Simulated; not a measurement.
# Ti4Fe8, r2SCAN: a self-consistent calculation at fixed positions

Program: an electronic-structure code (development build), plane waves with its own PAW datasets. The cell matches entry 1523306 of the Crystallography Open Database, at 1.013 times its volume per atom.

## Input

Lengths are in Å, energies in eV and positions fractional. Keys for the starting density, mixing and convergence are left out.

```yaml
crystal:
  lattice:
    - [2.402613, 4.161447, 0.0]
    - [-2.402613, 4.161447, 0.0]
    - [0.0, 0.0, 7.831968]
  atoms:
    - { symbol: Ti, position: [0.3333, 0.3334, 0.067] }
    - { symbol: Ti, position: [0.6666, 0.6667, 0.567] }
    - { symbol: Ti, position: [0.3333, 0.3334, 0.433] }
    - { symbol: Ti, position: [0.6667, 0.6667, 0.933] }
    - { symbol: Fe, position: [0.8293, 0.8293, 0.25] }
    - { symbol: Fe, position: [0.1707, 0.6586, 0.75] }
    - { symbol: Fe, position: [0.3414, 0.8293, 0.25] }
    - { symbol: Fe, position: [0.1707, 0.1707, 0.75] }
    - { symbol: Fe, position: [0.8293, 0.3414, 0.25] }
    - { symbol: Fe, position: [0.6586, 0.1707, 0.75] }
    - { symbol: Fe, position: [0.0, 0.0, 0.0] }
    - { symbol: Fe, position: [0.0, 0.0, 0.5] }
kpoints:
  mp_grid: { grid: [4, 4, 3], shift: [0.0, 0.0, 0.0] }
magnetization:
  spin_polarized: false
scf:
  occupations: { method: fermi_dirac, width: 0.0203 }
  lower_state_search: "off"
hamiltonian:
  pseudopotentials: { kind: paw }
  xc: r2scan
basis:
  ecutwfc: 500
```

## Result

- Free energy: -45902.4230 eV per cell, -3825.2019 eV per atom (its zero depends on the PAW datasets)
- Energy extrapolated to zero smearing: -45902.4109 eV per cell
- Valence electrons: 176
- k-points at the start of the run: 17
- Spin: not polarised

Electrons near each atom are the smooth valence density's integral over a sphere (radii in Å: Ti 1.40, Fe 1.40). The spheres may overlap, only waves up to 11 Å⁻¹ are summed, and the values aren't ionic charges.

| Atom | Electrons |
|---|---|
| Ti 1 | 10.87 |
| Ti 2 | 10.87 |
| Ti 3 | 10.87 |
| Ti 4 | 10.87 |
| Fe 5 | 16.16 |
| Fe 6 | 16.16 |
| Fe 7 | 16.16 |
| Fe 8 | 16.16 |
| Fe 9 | 16.16 |
| Fe 10 | 16.16 |
| Fe 11 | 16.10 |
| Fe 12 | 16.10 |

Long-wave Fourier components of the smooth valence density, as its integral over the cell times exp(-iG·r), in electrons:

| h k l | d, Å | Re | Im |
|---|---|---|---|
| 0 1 0 | 4.161 | 19.6 | 0.01 |
| 1 0 0 | 4.161 | 19.6 | 0.00 |
| 1 1 0 | 4.161 | 19.6 | 0.00 |
| 0 0 2 | 3.916 | -28.9 | 0.00 |
| 0 1 1 | 3.675 | 11.4 | 0.00 |
| 0 1 -1 | 3.675 | -11.4 | 0.00 |
| 1 1 1 | 3.675 | -11.4 | 0.00 |
| 1 1 -1 | 3.675 | 11.4 | 0.00 |
| 1 0 1 | 3.675 | 11.4 | 0.00 |
| 1 0 -1 | 3.675 | -11.4 | 0.00 |
| 0 1 2 | 2.852 | 3.88 | 0.00 |
| 0 1 -2 | 2.852 | 3.88 | 0.00 |
| 1 1 2 | 2.852 | 3.88 | 0.00 |
| 1 1 -2 | 2.852 | 3.88 | 0.00 |

This state isn't known to be the ground state.
